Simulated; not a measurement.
# Ir4Si2O8, r2SCAN: a self-consistent calculation at fixed positions

Program: an electronic-structure code (development build), plane waves with its own PAW datasets. The cell is a known structure type with other elements put in, at an estimated volume. It was generated, and needn't be a real material.

## Input

Lengths are in Å, energies in eV and positions fractional. Keys for the starting density, mixing and convergence are left out.

```yaml
crystal:
  lattice:
    - [0.0, 4.248565, 4.248565]
    - [4.248565, 0.0, 4.248565]
    - [4.248565, 4.248565, 0.0]
  atoms:
    - { symbol: Ir, position: [0.625, 0.625, 0.625] }
    - { symbol: Ir, position: [0.125, 0.625, 0.625] }
    - { symbol: Ir, position: [0.625, 0.625, 0.125] }
    - { symbol: Ir, position: [0.625, 0.125, 0.625] }
    - { symbol: Si, position: [0.0, 0.0, 0.0] }
    - { symbol: Si, position: [0.25, 0.25, 0.25] }
    - { symbol: O, position: [0.3658, 0.3658, 0.3658] }
    - { symbol: O, position: [0.3474, 0.8842, 0.8842] }
    - { symbol: O, position: [0.3658, 0.3658, 0.9026] }
    - { symbol: O, position: [0.8842, 0.3474, 0.8842] }
    - { symbol: O, position: [0.9026, 0.3658, 0.3658] }
    - { symbol: O, position: [0.8842, 0.8842, 0.8842] }
    - { symbol: O, position: [0.3658, 0.9026, 0.3658] }
    - { symbol: O, position: [0.8842, 0.8842, 0.3474] }
kpoints:
  mp_grid: { grid: [4, 4, 4], shift: [0.0, 0.0, 0.0] }
magnetization:
  spin_polarized: false
scf:
  occupations: { method: fermi_dirac }
  lower_state_search: "off"
hamiltonian:
  pseudopotentials: { kind: paw }
  xc: r2scan
basis:
  ecutwfc: 500
```

## Result

- Free energy: -53609.7151 eV per cell, -3829.2654 eV per atom (its zero depends on the PAW datasets)
- Energy extrapolated to zero smearing: -53609.5457 eV per cell
- Valence electrons: 124
- k-points at the start of the run: 8
- Spin: not polarised

Electrons near each atom are the smooth valence density's integral over a sphere (radii in Å: Ir 1.40, Si 1.40, O 0.95). The spheres may overlap, only waves up to 11 Å⁻¹ are summed, and the values aren't ionic charges.

| Atom | Electrons |
|---|---|
| Ir 1 | 15.89 |
| Ir 2 | 15.89 |
| Ir 3 | 15.89 |
| Ir 4 | 15.89 |
| Si 5 | 5.97 |
| Si 6 | 5.97 |
| O 7 | 5.80 |
| O 8 | 5.80 |
| O 9 | 5.80 |
| O 10 | 5.80 |
| O 11 | 5.80 |
| O 12 | 5.80 |
| O 13 | 5.80 |
| O 14 | 5.80 |

Long-wave Fourier components of the smooth valence density, as its integral over the cell times exp(-iG·r), in electrons:

| h k l | d, Å | Re | Im |
|---|---|---|---|
| 0 0 1 | 4.906 | -14.4 | 14.4 |
| 0 1 0 | 4.906 | -14.4 | 14.4 |
| 1 0 0 | 4.906 | -14.4 | 14.4 |
| 1 1 1 | 4.906 | -14.4 | -14.4 |
| 0 1 -1 | 3.004 | 2.35 | 0.00 |
| 1 0 -1 | 3.004 | 2.35 | 0.00 |
| 1 1 2 | 3.004 | 2.35 | 0.00 |
| 1 2 1 | 3.004 | 2.35 | 0.00 |
| 1 -1 0 | 3.004 | 2.35 | 0.00 |
| 2 1 1 | 3.004 | 2.35 | 0.00 |
| 1 1 -1 | 2.562 | 13.0 | -13.0 |
| 1 2 0 | 2.562 | 13.0 | 13.0 |
| 2 1 0 | 2.562 | 13.0 | 13.0 |
| 2 2 1 | 2.562 | 13.0 | -13.0 |

This state isn't known to be the ground state.
